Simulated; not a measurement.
# O8Na6Sb2, a composed functional: a self-consistent calculation at fixed positions

Program: an electronic-structure code (development build), plane waves with its own PAW datasets. The cell is a known structure type with other elements put in, at an estimated volume, with no exact symmetry. It was generated, and needn't be a real material.

## Input

Lengths are in Å, energies in eV and positions fractional. Keys for the starting density, mixing and convergence are left out.

```yaml
crystal:
  lattice:
    - [5.75554882, -0.13185383, 0.01600284]
    - [-0.15005685, 6.67931632, 0.02327778]
    - [-1.77328613, 0.05898514, 5.19018452]
  atoms:
    - { symbol: O, position: [0.225786, 0.313878, 0.452197] }
    - { symbol: O, position: [0.758911, 0.352739, 0.999287] }
    - { symbol: O, position: [0.781055, 0.673499, 0.541171] }
    - { symbol: O, position: [0.221897, 0.644127, 0.980945] }
    - { symbol: Na, position: [0.489347, 0.401958, 0.265307] }
    - { symbol: Na, position: [0.491081, 0.575171, 0.744143] }
    - { symbol: Sb, position: [0.94586, 0.120685, 0.213553] }
    - { symbol: Sb, position: [0.039079, 0.867754, 0.742991] }
    - { symbol: O, position: [0.227112, 0.111222, 0.011184] }
    - { symbol: O, position: [0.783069, 0.115773, 0.542369] }
    - { symbol: O, position: [0.782284, 0.886029, 0.964763] }
    - { symbol: O, position: [0.191765, 0.900902, 0.491078] }
    - { symbol: Na, position: [0.511699, 0.885268, 0.24719] }
    - { symbol: Na, position: [0.513336, 0.150117, 0.787344] }
    - { symbol: Na, position: [0.016199, 0.621336, 0.257665] }
    - { symbol: Na, position: [0.007376, 0.388306, 0.733623] }
kpoints:
  mp_grid: { grid: [4, 3, 4], shift: [0.5, 0.0, 0.5] }
magnetization:
  spin_polarized: false
scf:
  occupations: { method: cold, width: 0.023 }
  lower_state_search: "off"
hamiltonian:
  pseudopotentials: { kind: paw }
  xc: { exchange: { rpw86: 0.41, rpbe: 0.59 }, correlation: pbe }
basis:
  ecutwfc: 420
```

## Result

- Free energy: -26540.1030 eV per cell, -1658.7564 eV per atom (its zero depends on the PAW datasets)
- Energy extrapolated to zero smearing: -26540.1030 eV per cell
- Valence electrons: 132
- k-points at the start of the run: 24
- Spin: not polarised

Electrons near each atom are the smooth valence density's integral over a sphere (radii in Å: O 0.95, Na 1.40, Sb 1.40). The spheres may overlap, only waves up to 11 Å⁻¹ are summed, and the values aren't ionic charges.

| Atom | Electrons |
|---|---|
| O 1 | 5.64 |
| O 2 | 5.67 |
| O 3 | 5.69 |
| O 4 | 5.66 |
| Na 5 | 8.44 |
| Na 6 | 8.40 |
| Sb 7 | 13.19 |
| Sb 8 | 13.61 |
| O 9 | 5.62 |
| O 10 | 5.58 |
| O 11 | 5.64 |
| O 12 | 5.75 |
| Na 13 | 8.48 |
| Na 14 | 8.75 |
| Na 15 | 8.55 |
| Na 16 | 8.60 |

Long-wave Fourier components of the smooth valence density, as the integral over the cell of the density times exp(-iG·r), in electrons:

| h k l | d, Å | Re | Im |
|---|---|---|---|
| 0 1 0 | 6.674 | 8.49 | -1.93 |
| 1 0 0 | 5.448 | 15.8 | 0.41 |
| 0 0 1 | 5.195 | 2.29 | 2.54 |
| 1 0 -1 | 4.559 | -2.08 | -0.23 |
| 1 -1 0 | 4.307 | 5.10 | -1.70 |
| 1 1 0 | 4.139 | 11.2 | 6.95 |
| 0 1 1 | 4.114 | -3.08 | -4.00 |
| 0 1 -1 | 4.085 | 6.84 | -0.84 |
| 1 -1 -1 | 3.837 | -16.5 | 1.04 |
| 1 1 -1 | 3.696 | 8.91 | -2.07 |
| 0 2 0 | 3.337 | 1.06 | 0.33 |
| 1 0 1 | 3.273 | -1.94 | 2.01 |
| 1 -1 1 | 2.962 | 3.21 | 1.72 |
| 1 1 1 | 2.916 | 0.58 | 3.05 |

This state isn't known to be the ground state.
